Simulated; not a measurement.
# Cl2Au, RPBE: a self-consistent calculation at fixed positions

Program: an electronic-structure code (development build), plane waves with its own PAW datasets. The system is an isolated atom, molecule or cluster in a periodic box.

## Input

Lengths are in Å, energies in eV and positions fractional. Keys for the starting density, mixing and convergence are left out.

```yaml
crystal:
  lattice:
    - [11.034695, 0.0, 0.0]
    - [0.0, 11.801298, 0.0]
    - [0.0, 0.0, 11.572755]
  atoms:
    - { symbol: Cl, position: [0.481445212, 0.61317202, 0.410792887], spin: 0.3333 }
    - { symbol: Au, position: [0.595321983, 0.482686293, 0.53671983], spin: 0.3333 }
    - { symbol: Cl, position: [0.404678017, 0.38682798, 0.589207113], spin: 0.3333 }
kpoints:
  mp_grid: { grid: [1, 1, 1], shift: [0.0, 0.0, 0.0] }
magnetization:
  spin_polarized: true
scf:
  occupations: { method: fermi_dirac }
hamiltonian:
  pseudopotentials: { kind: paw }
  xc: rpbe
basis:
  ecutwfc: 420
```

## Result

- Free energy: -15329.0218 eV per cell, -5109.6739 eV per atom (its zero depends on the PAW datasets)
- Energy extrapolated to zero smearing: -15329.0015 eV per cell
- Valence electrons: 33
- k-points at the start of the run: 1
- Spin: collinear
- Total spin moment of the cell: about 0.9 μB

Electrons near each atom are the smooth valence density's integral over a sphere (radii in Å: Cl 1.28, Au 1.40). The spheres may overlap, only waves up to 11 Å⁻¹ are summed, and the values aren't ionic charges. The spin moments are the program's own, from other spheres that don't overlap.

| Atom | Electrons | Spin moment, μB |
|---|---|---|
| Cl 1 | 6.04 | 0.24 |
| Au 2 | 17.53 | 0.27 |
| Cl 3 | 6.05 | 0.24 |

Long-wave Fourier components of the smooth valence density, as its integral over the cell times exp(-iG·r), in electrons:

| h k l | d, Å | Re | Im |
|---|---|---|---|
| 0 1 0 | 11.801 | -28.3 | -1.95 |
| 0 0 1 | 11.573 | -29.1 | 4.10 |
| 1 0 0 | 11.035 | -27.2 | 5.46 |
| 0 1 1 | 8.263 | 30.1 | -2.11 |
| 0 1 -1 | 8.263 | 20.3 | 5.75 |
| 1 1 0 | 8.060 | 22.4 | -5.46 |
| 1 -1 0 | 8.060 | 24.1 | -7.22 |
| 1 0 1 | 7.986 | 23.3 | -8.48 |
| 1 0 -1 | 7.986 | 24.6 | -3.04 |
| 1 1 1 | 6.614 | -23.3 | 7.08 |
| 1 1 -1 | 6.614 | -16.9 | 3.96 |
| 1 -1 1 | 6.614 | -15.9 | 11.2 |
| 1 -1 -1 | 6.614 | -26.4 | 3.41 |
| 0 2 0 | 5.901 | 17.7 | 3.50 |

This state isn't known to be the ground state.
